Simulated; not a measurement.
# Ni2TbSi2Yb2Bi2Au2, r2SCAN: a self-consistent calculation at fixed positions

Program: an electronic-structure code (development build), plane waves with its own PAW datasets. The cell is a stack of two films. It was generated, and needn't be a real material.

## Input

Lengths are in Å, energies in eV and positions fractional. Keys for the starting density, mixing and convergence are left out.

```yaml
crystal:
  lattice:
    - [5.084613, 0.090125, 0.023432]
    - [-1.81245, 4.056868, -0.0318]
    - [0.054991, -0.071373, 11.733797]
  atoms:
    - { symbol: Ni, position: [0.622184, 0.189647, 0.089137] }
    - { symbol: Ni, position: [0.768283, 0.765953, 0.264233] }
    - { symbol: Tb, position: [0.076312, 0.867501, 0.024962] }
    - { symbol: Si, position: [0.42836, 0.590281, 0.163372] }
    - { symbol: Si, position: [0.975089, 0.37317, 0.225191] }
    - { symbol: Yb, position: [0.808113, 0.575463, 0.503176] }
    - { symbol: Yb, position: [0.55993, 0.948917, 0.819505] }
    - { symbol: Bi, position: [0.227015, 0.275647, 0.420572] }
    - { symbol: Bi, position: [0.861179, 0.618392, 0.739196] }
    - { symbol: Au, position: [0.530318, 0.975734, 0.585559] }
    - { symbol: Au, position: [0.206313, 0.341022, 0.882296] }
kpoints:
  mp_grid: { grid: [4, 5, 2], shift: [0.5, 0.5, 0.5] }
magnetization:
  spin_polarized: false
scf:
  occupations: { method: fermi_dirac }
  lower_state_search: standard
hamiltonian:
  pseudopotentials: { kind: paw }
  xc: r2scan
basis:
  ecutwfc: 500
```

## Result

- Free energy: -101681.6792 eV per cell, -9243.7890 eV per atom (its zero depends on the PAW datasets)
- Energy extrapolated to zero smearing: -101681.4727 eV per cell
- Valence electrons: 179
- k-points at the start of the run: 20
- Spin: not polarised

Electrons near each atom are the smooth valence density's integral over a sphere (radii in Å: Ni 1.38, Tb 1.40, Si 1.40, Yb 1.40, Bi 1.40, Au 1.40). The spheres may overlap, only waves up to 11 Å⁻¹ are summed, and the values aren't ionic charges.

| Atom | Electrons |
|---|---|
| Ni 1 | 17.62 |
| Ni 2 | 17.83 |
| Tb 3 | 16.92 |
| Si 4 | 3.80 |
| Si 5 | 3.52 |
| Yb 6 | 22.25 |
| Yb 7 | 22.29 |
| Bi 8 | 12.96 |
| Bi 9 | 13.12 |
| Au 10 | 17.96 |
| Au 11 | 18.02 |

Long-wave Fourier components of the smooth valence density, as its integral over the cell times exp(-iG·r), in electrons:

| h k l | d, Å | Re | Im |
|---|---|---|---|
| 0 0 1 | 11.733 | 4.71 | 14.1 |
| 0 0 2 | 5.866 | 13.6 | 5.62 |
| 1 0 0 | 4.679 | -9.81 | 31.0 |
| 1 0 1 | 4.352 | 9.07 | -31.8 |
| 1 0 -1 | 4.341 | -6.27 | -5.61 |
| 0 1 0 | 4.088 | 11.9 | 12.5 |
| 1 -1 0 | 3.936 | -1.95 | -15.3 |
| 0 0 3 | 3.911 | -31.6 | -3.20 |
| 0 1 -1 | 3.875 | 22.5 | -19.3 |
| 0 1 1 | 3.846 | 19.7 | -3.59 |
| 1 -1 1 | 3.748 | -19.2 | -16.8 |
| 1 -1 -1 | 3.715 | 4.51 | 32.5 |
| 1 0 2 | 3.665 | 34.0 | -5.86 |
| 1 0 -2 | 3.651 | -14.1 | -25.0 |

This state isn't known to be the ground state.
